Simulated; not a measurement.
# Sm6RhTe2, PBE: a self-consistent calculation at fixed positions

Program: an electronic-structure code (development build), plane waves with its own PAW datasets. The cell is a known structure type with other elements put in, then strained and with its atoms displaced. It was generated, and needn't be a real material.

## Input

Lengths are in Å, energies in eV and positions fractional. Keys for the starting density, mixing and convergence are left out.

```yaml
crystal:
  lattice:
    - [4.221382, 7.378271, -0.020801]
    - [-4.204798, 7.368696, -0.109857]
    - [0.044284, -0.037512, 4.181611]
  atoms:
    - { symbol: Sm, position: [0.230634, 0.774803, 0.993742] }
    - { symbol: Sm, position: [0.764588, 0.02059, 0.985924] }
    - { symbol: Sm, position: [0.014654, 0.232982, 0.988474] }
    - { symbol: Sm, position: [0.563574, 0.424814, 0.528522] }
    - { symbol: Sm, position: [0.388174, 0.005458, 0.517598] }
    - { symbol: Sm, position: [0.980073, 0.615572, 0.55415] }
    - { symbol: Rh, position: [0.007156, 0.987682, 0.453527] }
    - { symbol: Te, position: [0.370438, 0.312511, 0.005476] }
    - { symbol: Te, position: [0.726646, 0.648528, 0.005964] }
kpoints:
  mp_grid: { grid: [3, 3, 4], shift: [0.5, 0.0, 0.5] }
magnetization:
  spin_polarized: false
scf:
  occupations: { method: fermi_dirac }
  lower_state_search: "off"
hamiltonian:
  pseudopotentials: { kind: paw }
  xc: pbe
basis:
  ecutwfc: 420
```

## Result

- Free energy: -69809.6045 eV per cell, -7756.6227 eV per atom (its zero depends on the PAW datasets)
- Energy extrapolated to zero smearing: -69807.3683 eV per cell
- Valence electrons: 145
- k-points at the start of the run: 18
- Spin: not polarised

Electrons near each atom are the smooth valence density's integral over a sphere (radii in Å: Sm 1.40, Rh 1.40, Te 1.40). The spheres may overlap, only waves up to 11 Å⁻¹ are summed, and the values aren't ionic charges.

| Atom | Electrons |
|---|---|
| Sm 1 | 13.86 |
| Sm 2 | 13.84 |
| Sm 3 | 13.79 |
| Sm 4 | 13.73 |
| Sm 5 | 13.71 |
| Sm 6 | 13.80 |
| Rh 7 | 16.33 |
| Te 8 | 14.24 |
| Te 9 | 14.26 |

Long-wave Fourier components of the smooth valence density, as its integral over the cell times exp(-iG·r), in electrons:

| h k l | d, Å | Re | Im |
|---|---|---|---|
| 1 1 0 | 7.373 | 8.42 | 2.94 |
| 1 0 0 | 7.323 | 11.0 | -0.03 |
| 0 1 0 | 7.307 | 10.3 | 0.03 |
| 2 1 0 | 4.250 | 4.99 | -10.6 |
| 1 2 0 | 4.241 | 15.9 | -3.16 |
| 1 -1 0 | 4.212 | 17.4 | -17.1 |
| 0 0 1 | 4.180 | 11.8 | 4.59 |
| 2 2 0 | 3.686 | 12.1 | 8.99 |
| 0 1 -1 | 3.672 | -2.98 | 0.14 |
| 1 1 -1 | 3.665 | -4.22 | 5.81 |
| 2 0 0 | 3.662 | 10.0 | 9.57 |
| 0 2 0 | 3.654 | 8.84 | -5.09 |
| 1 0 1 | 3.646 | -2.03 | 2.37 |
| 1 0 -1 | 3.616 | -0.29 | 5.43 |

This state isn't known to be the ground state.
